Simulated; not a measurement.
# Se16Ga8Cd4, PBE: a self-consistent calculation at fixed positions

Program: an electronic-structure code (development build), plane waves with its own PAW datasets. The cell is a slab in vacuum. It was generated, and needn't be a real material.

## Input

Lengths are in Å, energies in eV and positions fractional. Keys for the starting density, mixing and convergence are left out.

```yaml
crystal:
  lattice:
    - [6.880562, 0.0, 0.0]
    - [2.4738, 5.352763, 0.0]
    - [0.0, 0.0, 36.27593322]
  atoms:
    - { symbol: Se, position: [0.352112, 0.592736, 0.33822498] }
    - { symbol: Se, position: [0.914711, 0.784085, 0.48260022] }
    - { symbol: Se, position: [0.444784, 0.047751, 0.62304903] }
    - { symbol: Se, position: [0.018742, 0.247178, 0.76568487] }
    - { symbol: Se, position: [0.203034, 0.654598, 0.23431513] }
    - { symbol: Se, position: [0.741365, 0.859218, 0.37901352] }
    - { symbol: Se, position: [0.313437, 0.096377, 0.52030813] }
    - { symbol: Se, position: [0.85985, 0.319673, 0.66492079] }
    - { symbol: Se, position: [0.595192, 0.954341, 0.27050786] }
    - { symbol: Se, position: [0.142413, 0.161882, 0.4108627] }
    - { symbol: Se, position: [0.693798, 0.420065, 0.55435835] }
    - { symbol: Se, position: [0.234902, 0.621395, 0.6997459] }
    - { symbol: Se, position: [0.982145, 0.250385, 0.30399587] }
    - { symbol: Se, position: [0.534512, 0.484582, 0.44721536] }
    - { symbol: Se, position: [0.084097, 0.70793, 0.59072997] }
    - { symbol: Se, position: [0.649305, 0.931853, 0.72859441] }
    - { symbol: Ga, position: [0.262743, 0.874936, 0.28767847] }
    - { symbol: Ga, position: [0.835168, 0.103369, 0.42912806] }
    - { symbol: Ga, position: [0.400179, 0.309632, 0.56958347] }
    - { symbol: Ga, position: [0.937543, 0.542429, 0.71579538] }
    - { symbol: Ga, position: [0.876406, 0.565412, 0.25095485] }
    - { symbol: Ga, position: [0.469412, 0.768134, 0.39540346] }
    - { symbol: Ga, position: [0.980667, 0.035316, 0.53788432] }
    - { symbol: Ga, position: [0.532813, 0.239708, 0.67904208] }
    - { symbol: Cd, position: [0.665287, 0.158702, 0.32018714] }
    - { symbol: Cd, position: [0.230791, 0.394519, 0.46762653] }
    - { symbol: Cd, position: [0.76186, 0.634716, 0.60364358] }
    - { symbol: Cd, position: [0.312684, 0.828938, 0.74831724] }
kpoints:
  mp_grid: { grid: [3, 4, 1], shift: [0.5, 0.5, 0.0] }
magnetization:
  spin_polarized: false
scf:
  occupations: { method: fermi_dirac, width: 0.1291 }
  lower_state_search: "off"
hamiltonian:
  pseudopotentials: { kind: paw }
  xc: pbe
efield:
  axis: 3
  dipole_correction: true
basis:
  ecutwfc: 420
```

## Result

- Free energy: -150798.8492 eV per cell, -5385.6732 eV per atom (its zero depends on the PAW datasets)
- Energy extrapolated to zero smearing: -150798.7427 eV per cell
- Valence electrons: 440
- k-points at the start of the run: 6
- Spin: not polarised

Electrons near each atom are the smooth valence density's integral over a sphere (radii in Å: Se 1.40, Ga 1.40, Cd 1.40). The spheres may overlap, only waves up to 11 Å⁻¹ are summed, and the values aren't ionic charges.

| Atom | Electrons |
|---|---|
| Se 1 | 15.04 |
| Se 2 | 15.02 |
| Se 3 | 15.05 |
| Se 4 | 14.98 |
| Se 5 | 14.90 |
| Se 6 | 15.12 |
| Se 7 | 15.09 |
| Se 8 | 15.01 |
| Se 9 | 15.17 |
| Se 10 | 15.04 |
| Se 11 | 15.21 |
| Se 12 | 15.22 |
| Se 13 | 15.09 |
| Se 14 | 15.12 |
| Se 15 | 15.05 |
| Se 16 | 15.05 |
| Ga 17 | 12.14 |
| Ga 18 | 12.01 |
| Ga 19 | 12.08 |
| Ga 20 | 12.22 |
| Ga 21 | 11.80 |
| Ga 22 | 12.16 |
| Ga 23 | 11.91 |
| Ga 24 | 11.99 |
| Cd 25 | 18.94 |
| Cd 26 | 18.95 |
| Cd 27 | 18.94 |
| Cd 28 | 18.83 |

Long-wave Fourier components of the smooth valence density, as its integral over the cell times exp(-iG·r), in electrons:

| h k l | d, Å | Re | Im |
|---|---|---|---|
| 0 0 1 | 36.276 | -241 | 4.80 |
| 0 0 2 | 18.138 | -53.1 | 0.69 |
| 0 0 3 | 12.092 | 67.0 | -3.18 |
| 0 0 4 | 9.069 | 57.6 | -6.00 |
| 0 0 5 | 7.255 | -33.0 | 8.19 |
| 1 0 0 | 6.246 | 0.34 | -2.62 |
| 1 0 1 | 6.155 | 9.24 | 2.45 |
| 1 0 -1 | 6.155 | 4.88 | -14.1 |
| 0 0 6 | 6.046 | -68.0 | 9.06 |
| 1 0 2 | 5.905 | 4.77 | -5.25 |
| 1 0 -2 | 5.905 | -6.67 | 6.47 |
| 1 0 3 | 5.549 | -44.7 | 31.5 |
| 1 0 -3 | 5.549 | -14.1 | 32.1 |
| 0 1 0 | 5.353 | 2.19 | 2.44 |

This state isn't known to be the ground state.
